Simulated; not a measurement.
# Au7Cu, PBE: a self-consistent calculation at fixed positions

Program: an electronic-structure code (development build), plane waves with its own PAW datasets. The cell is a known structure type with other elements put in, then strained and with its atoms displaced. It was generated, and needn't be a real material.

## Input

Lengths are in Å, energies in eV and positions fractional. Keys for the starting density, mixing and convergence are left out.

```yaml
crystal:
  lattice:
    - [-0.066144, 4.137659, 4.052331]
    - [3.97157, -0.062206, 4.048392]
    - [3.881697, 4.043847, 0.027668]
  atoms:
    - { symbol: Au, position: [0.478118, 0.500475, 0.482753] }
    - { symbol: Au, position: [0.594848, 0.950588, 0.940597] }
    - { symbol: Au, position: [0.504058, 0.933821, 0.54048] }
    - { symbol: Au, position: [0.021266, 0.458317, 0.529343] }
    - { symbol: Au, position: [0.997278, 0.521134, 0.01422] }
    - { symbol: Au, position: [0.433146, 0.484213, 0.018856] }
    - { symbol: Au, position: [0.982334, 0.030878, 0.436986] }
    - { symbol: Cu, position: [0.021085, 0.981679, 0.967109] }
kpoints:
  mp_grid: { grid: [4, 4, 4], shift: [0.5, 0.0, 0.5] }
magnetization:
  spin_polarized: false
scf:
  occupations: { method: fermi_dirac }
  lower_state_search: "off"
hamiltonian:
  pseudopotentials: { kind: paw }
  xc: pbe
basis:
  ecutwfc: 420
```

## Result

- Free energy: -98668.1450 eV per cell, -12333.5181 eV per atom (its zero depends on the PAW datasets)
- Energy extrapolated to zero smearing: -98668.1092 eV per cell
- Valence electrons: 152
- k-points at the start of the run: 32
- Spin: not polarised

Electrons near each atom are the smooth valence density's integral over a sphere (radii in Å: Au 1.40, Cu 1.40). The spheres may overlap, only waves up to 11 Å⁻¹ are summed, and the values aren't ionic charges.

| Atom | Electrons |
|---|---|
| Au 1 | 17.94 |
| Au 2 | 18.08 |
| Au 3 | 17.98 |
| Au 4 | 17.97 |
| Au 5 | 18.19 |
| Au 6 | 18.07 |
| Au 7 | 17.96 |
| Cu 8 | 18.57 |

Long-wave Fourier components of the smooth valence density, as its integral over the cell times exp(-iG·r), in electrons:

| h k l | d, Å | Re | Im |
|---|---|---|---|
| 1 0 0 | 4.724 | 5.22 | -1.67 |
| 0 1 0 | 4.719 | -0.27 | 6.47 |
| 1 1 1 | 4.623 | 1.39 | 3.73 |
| 0 0 1 | 4.581 | 1.95 | 4.94 |
| 1 0 1 | 4.119 | 4.29 | -3.93 |
| 1 1 0 | 4.036 | 1.67 | 5.98 |
| 0 1 1 | 3.958 | -1.40 | 15.0 |
| 1 -1 0 | 2.911 | 7.78 | 21.6 |
| 2 1 1 | 2.895 | 5.41 | -14.7 |
| 0 1 -1 | 2.872 | 6.38 | -1.07 |
| 1 2 1 | 2.835 | 2.35 | -4.19 |
| 1 0 -1 | 2.817 | 8.74 | 5.28 |
| 1 1 2 | 2.800 | 0.29 | 21.6 |
| 2 0 1 | 2.501 | 1.94 | -4.08 |

This state isn't known to be the ground state.
